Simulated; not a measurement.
# PbSe, a composed functional: a self-consistent calculation at fixed positions

Program: an electronic-structure code (development build), plane waves with its own PAW datasets. The cell is a known structure type with other elements put in, at an estimated volume. It was generated, and needn't be a real material.

## Input

Lengths are in Å, energies in eV and positions fractional. Keys for the starting density, mixing and convergence are left out.

```yaml
crystal:
  lattice:
    - [0.0, 3.177005, 3.177005]
    - [3.177005, 0.0, 3.177005]
    - [3.177005, 3.177005, 0.0]
  atoms:
    - { symbol: Pb, position: [0.0, 0.0, 0.0] }
    - { symbol: Se, position: [0.25, 0.25, 0.25] }
kpoints:
  mp_grid: { grid: [5, 5, 5], shift: [0.0, 0.0, 0.0] }
magnetization:
  spin_polarized: false
scf:
  occupations: { method: fermi_dirac }
  lower_state_search: "off"
hamiltonian:
  pseudopotentials: { kind: paw }
  xc: { exchange: { rpw86: 0.42, rpbe: 0.58 }, correlation: pbe }
basis:
  ecutwfc: 420
```

## Result

- Free energy: -17437.3992 eV per cell, -8718.6996 eV per atom (its zero depends on the PAW datasets)
- Energy extrapolated to zero smearing: -17437.3911 eV per cell
- Valence electrons: 30
- k-points at the start of the run: 10
- Spin: not polarised

Electrons near each atom are the smooth valence density's integral over a sphere (radii in Å: Pb 1.40, Se 1.40). The spheres may overlap, only waves up to 11 Å⁻¹ are summed, and the values aren't ionic charges.

| Atom | Electrons |
|---|---|
| Pb 1 | 12.05 |
| Se 2 | 15.15 |

Long-wave Fourier components of the smooth valence density, as its integral over the cell times exp(-iG·r), in electrons:

| h k l | d, Å | Re | Im |
|---|---|---|---|
| 0 0 1 | 3.668 | 8.91 | -12.3 |
| 0 1 0 | 3.668 | 8.91 | -12.3 |
| 1 0 0 | 3.668 | 8.91 | -12.3 |
| 1 1 1 | 3.668 | 8.91 | 12.3 |
| 0 1 1 | 3.177 | -3.38 | 0.00 |
| 1 0 1 | 3.177 | -3.38 | 0.00 |
| 1 1 0 | 3.177 | -3.38 | 0.00 |
| 0 1 -1 | 2.247 | 13.9 | 0.00 |
| 1 0 -1 | 2.247 | 13.9 | 0.00 |
| 1 1 2 | 2.247 | 13.9 | 0.00 |
| 1 2 1 | 2.247 | 13.9 | 0.00 |
| 1 -1 0 | 2.247 | 13.9 | 0.00 |
| 2 1 1 | 2.247 | 13.9 | 0.00 |
| 1 1 -1 | 1.916 | 3.94 | -7.41 |

This state isn't known to be the ground state.
